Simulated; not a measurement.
# O2Nd2F2, r2SCAN with spin-orbit coupling: a self-consistent calculation at fixed positions

Program: an electronic-structure code (development build), plane waves with its own PAW datasets. The cell matches entry 1531113 of the Crystallography Open Database, at 0.997 times its volume per atom.

## Input

Lengths are in Å, energies in eV and positions fractional. Keys for the starting density, mixing and convergence are left out.

```yaml
crystal:
  lattice:
    - [1.973004, 3.417334, 0.0]
    - [-1.973004, 3.417334, 0.0]
    - [0.0, -2.278222, 6.535892]
  atoms:
    - { symbol: O, position: [0.1218, 0.1218, 0.3654] }
    - { symbol: O, position: [0.8782, 0.8782, 0.6346] }
    - { symbol: Nd, position: [0.2424, 0.2424, 0.7272], spin: 3, spin_axis: [-0.14749, -0.06687, -0.9868] }
    - { symbol: Nd, position: [0.7576, 0.7576, 0.2728], spin: 3, spin_axis: [-0.14749, -0.06687, -0.9868] }
    - { symbol: F, position: [0.3701, 0.3701, 0.1103] }
    - { symbol: F, position: [0.6299, 0.6299, 0.8897] }
kpoints:
  mp_grid: { grid: [5, 5, 3], shift: [0.0, 0.0, 0.5] }
magnetization:
  noncollinear: true
  spin_orbit: true
scf:
  occupations: { method: gaussian, width: 0.0142 }
hamiltonian:
  pseudopotentials: { kind: paw_fr }
  xc: r2scan
basis:
  ecutwfc: 500
```

## Result

- Free energy: -17428.7877 eV per cell, -2904.7979 eV per atom (its zero depends on the PAW datasets)
- Energy extrapolated to zero smearing: -17428.7877 eV per cell
- Valence electrons: 54
- k-points at the start of the run: 38
- Spin: spinor wavefunctions
- Total spin moment of the cell: about (-0.9, -0.4, -5.9) μB

Electrons near each atom are the smooth valence density's integral over a sphere (radii in Å: O 0.95, Nd 1.40, F 0.96). The spheres may overlap, only waves up to 11 Å⁻¹ are summed, and the values aren't ionic charges. The spin moments are the program's own, under a smooth weight round each atom that overlaps its neighbours', so an atom can show some of a neighbour's spin and they needn't add up to the total.

| Atom | Electrons | Spin moment (x, y, z), μB |
|---|---|---|
| O 1 | 5.74 | -0.01, 0.00, -0.05 |
| O 2 | 5.74 | -0.01, 0.00, -0.05 |
| Nd 3 | 11.50 | -0.41, -0.19, -2.78 |
| Nd 4 | 11.50 | -0.41, -0.19, -2.78 |
| F 5 | 6.76 | -0.01, 0.00, -0.03 |
| F 6 | 6.76 | -0.01, 0.00, -0.03 |

Long-wave Fourier components of the smooth valence density, as its integral over the cell times exp(-iG·r), in electrons:

| h k l | d, Å | Re | Im |
|---|---|---|---|
| 0 0 1 | 6.536 | -0.66 | 0.00 |
| 0 1 0 | 3.367 | -0.13 | 0.00 |
| 1 0 0 | 3.367 | -0.13 | 0.00 |
| 1 1 -1 | 3.367 | -0.13 | 0.00 |
| 0 0 2 | 3.268 | -13.0 | 0.00 |
| 0 1 -1 | 3.227 | -14.6 | 0.00 |
| 1 0 -1 | 3.227 | -14.6 | 0.00 |
| 1 1 0 | 3.227 | -14.6 | 0.00 |
| 0 1 1 | 2.803 | -7.57 | 0.00 |
| 1 0 1 | 2.803 | -7.57 | 0.00 |
| 1 1 -2 | 2.803 | -7.57 | 0.00 |
| 0 1 -2 | 2.576 | 2.13 | 0.00 |
| 1 0 -2 | 2.576 | 2.13 | 0.00 |
| 1 1 1 | 2.576 | 2.13 | 0.00 |

This state isn't known to be the ground state. An open f shell has many self-consistent states, and a run often ends in a higher one.
